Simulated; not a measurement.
# Sc3Si8Rh4, r2SCAN: a self-consistent calculation at fixed positions

Program: an electronic-structure code (development build), plane waves with its own PAW datasets. The cell is a crystal's, with a point defect. It was generated, and needn't be a real material.

## Input

Lengths are in Å, energies in eV and positions fractional. Keys for the starting density, mixing and convergence are left out.

```yaml
crystal:
  lattice:
    - [6.202596, -0.1346, 0.04138]
    - [-0.086104, 3.950486, 0.011363]
    - [0.062589, 0.026869, 9.202777]
  atoms:
    - { symbol: Sc, position: [0.243858, 0.244152, 0.304393] }
    - { symbol: Sc, position: [0.279061, 0.715702, 0.830163] }
    - { symbol: Sc, position: [0.761398, 0.287076, 0.186949] }
    - { symbol: Si, position: [0.247606, 0.209039, 0.04121] }
    - { symbol: Si, position: [0.251015, 0.754911, 0.518715] }
    - { symbol: Si, position: [0.714513, 0.276049, 0.464649] }
    - { symbol: Si, position: [0.791618, 0.75028, 0.960903] }
    - { symbol: Rh, position: [0.560353, 0.288452, 0.896547] }
    - { symbol: Rh, position: [0.900861, 0.730697, 0.42129] }
    - { symbol: Rh, position: [0.086742, 0.255899, 0.587729] }
    - { symbol: Rh, position: [0.407754, 0.765533, 0.098204] }
    - { symbol: Si, position: [0.934701, 0.254794, 0.825469] }
    - { symbol: Si, position: [0.569473, 0.768321, 0.340503] }
    - { symbol: Si, position: [0.494745, 0.239183, 0.629291] }
    - { symbol: Si, position: [0.030413, 0.691658, 0.160476] }
kpoints:
  mp_grid: { grid: [3, 5, 2], shift: [0.0, 0.5, 0.5] }
magnetization:
  spin_polarized: false
scf:
  occupations: { method: fermi_dirac }
  lower_state_search: "off"
hamiltonian:
  pseudopotentials: { kind: paw }
  xc: r2scan
basis:
  ecutwfc: 500
```

## Result

- Free energy: -37202.6896 eV per cell, -2480.1793 eV per atom (its zero depends on the PAW datasets)
- Energy extrapolated to zero smearing: -37202.5812 eV per cell
- Valence electrons: 133
- k-points at the start of the run: 15
- Spin: not polarised

Electrons near each atom are the smooth valence density's integral over a sphere (radii in Å: Sc 1.40, Si 1.40, Rh 1.40). The spheres may overlap, only waves up to 11 Å⁻¹ are summed, and the values aren't ionic charges.

| Atom | Electrons |
|---|---|
| Sc 1 | 9.87 |
| Sc 2 | 9.74 |
| Sc 3 | 9.98 |
| Si 4 | 4.27 |
| Si 5 | 3.99 |
| Si 6 | 4.43 |
| Si 7 | 3.66 |
| Rh 8 | 16.74 |
| Rh 9 | 16.96 |
| Rh 10 | 16.73 |
| Rh 11 | 16.91 |
| Si 12 | 3.56 |
| Si 13 | 4.02 |
| Si 14 | 3.67 |
| Si 15 | 3.94 |

Long-wave Fourier components of the smooth valence density, as its integral over the cell times exp(-iG·r), in electrons:

| h k l | d, Å | Re | Im |
|---|---|---|---|
| 0 0 1 | 9.202 | 2.54 | -9.53 |
| 1 0 0 | 6.198 | -2.05 | -9.32 |
| 1 0 1 | 5.173 | -28.5 | -3.63 |
| 1 0 -1 | 5.108 | -41.8 | 0.78 |
| 0 0 2 | 4.601 | 10.1 | 5.81 |
| 0 1 0 | 3.948 | -7.34 | -7.60 |
| 1 0 2 | 3.719 | -7.90 | -0.03 |
| 1 0 -2 | 3.670 | 13.9 | 7.38 |
| 0 1 1 | 3.636 | 9.77 | 1.95 |
| 0 1 -1 | 3.620 | -11.9 | 5.38 |
| 1 -1 0 | 3.397 | -4.97 | -2.37 |
| 1 1 0 | 3.266 | 3.70 | -4.06 |
| 1 -1 1 | 3.189 | -21.6 | -2.67 |
| 1 -1 -1 | 3.185 | -18.8 | 1.61 |

This state isn't known to be the ground state.
